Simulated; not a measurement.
# Dy2Cl2O4H4, a composed functional: a self-consistent calculation at fixed positions

Program: an electronic-structure code (development build), plane waves with its own PAW datasets. The cell is strained, with displaced atoms. It was generated, and needn't be a real material.

## Input

Lengths are in Å, energies in eV and positions fractional. Keys for the starting density, mixing and convergence are left out.

```yaml
crystal:
  lattice:
    - [6.270719, -0.095543, 0.010671]
    - [-0.056237, 3.706242, 0.004437]
    - [-2.062216, 0.039242, 6.335381]
  atoms:
    - { symbol: Dy, position: [0.29338, 0.256312, 0.119409] }
    - { symbol: Dy, position: [0.707967, 0.752505, 0.882671] }
    - { symbol: Cl, position: [0.235384, 0.750801, 0.437267] }
    - { symbol: Cl, position: [0.763014, 0.254075, 0.567937] }
    - { symbol: O, position: [0.105409, 0.74681, 0.909834] }
    - { symbol: O, position: [0.899737, 0.247917, 0.093792] }
    - { symbol: H, position: [0.117428, 0.744564, 0.775057] }
    - { symbol: H, position: [0.8792, 0.244462, 0.228922] }
    - { symbol: O, position: [0.562755, 0.75578, 0.169966] }
    - { symbol: O, position: [0.442082, 0.251413, 0.837357] }
    - { symbol: H, position: [0.665525, 0.74504, 0.303789] }
    - { symbol: H, position: [0.336476, 0.242948, 0.694511] }
kpoints:
  mp_grid: { grid: [3, 5, 3], shift: [0.0, 0.0, 0.0] }
magnetization:
  spin_polarized: false
scf:
  occupations: { method: methfessel_paxton, width: 0.062 }
  lower_state_search: standard
hamiltonian:
  pseudopotentials: { kind: paw }
  xc: { exchange: r2scan, correlation: pbesol }
basis:
  ecutwfc: 500
```

## Result

- Free energy: -25782.5780 eV per cell, -2148.5482 eV per atom (its zero depends on the PAW datasets)
- Energy extrapolated to zero smearing: -25782.5721 eV per cell
- Valence electrons: 82
- k-points at the start of the run: 23
- Spin: not polarised

Electrons near each atom are the smooth valence density's integral over a sphere (radii in Å: Dy 1.40, Cl 1.28, O 0.95, H 0.66). The spheres may overlap, only waves up to 11 Å⁻¹ are summed, and the values aren't ionic charges.

| Atom | Electrons |
|---|---|
| Dy 1 | 17.62 |
| Dy 2 | 17.62 |
| Cl 3 | 6.27 |
| Cl 4 | 6.28 |
| O 5 | 5.95 |
| O 6 | 5.93 |
| H 7 | 1.18 |
| H 8 | 1.11 |
| O 9 | 5.95 |
| O 10 | 5.90 |
| H 11 | 1.17 |
| H 12 | 1.02 |

Long-wave Fourier components of the smooth valence density, as its integral over the cell times exp(-iG·r), in electrons:

| h k l | d, Å | Re | Im |
|---|---|---|---|
| 0 0 1 | 6.339 | 29.5 | -0.23 |
| 1 0 0 | 5.964 | -9.15 | 0.07 |
| 1 0 -1 | 5.219 | 11.9 | 0.02 |
| 1 0 1 | 3.799 | -18.0 | 0.09 |
| 0 1 0 | 3.705 | -0.32 | 0.02 |
| 1 0 -2 | 3.243 | 18.5 | -0.02 |
| 0 1 1 | 3.202 | -11.7 | 0.13 |
| 0 1 -1 | 3.195 | 11.4 | -0.20 |
| 1 -1 0 | 3.188 | 15.3 | 0.64 |
| 0 0 2 | 3.169 | 4.70 | -0.05 |
| 1 1 0 | 3.108 | -15.4 | 0.85 |
| 2 0 -1 | 3.089 | -11.7 | 0.19 |
| 1 -1 -1 | 3.060 | 13.1 | 0.99 |
| 1 1 -1 | 2.984 | -13.3 | 0.60 |

This state isn't known to be the ground state.
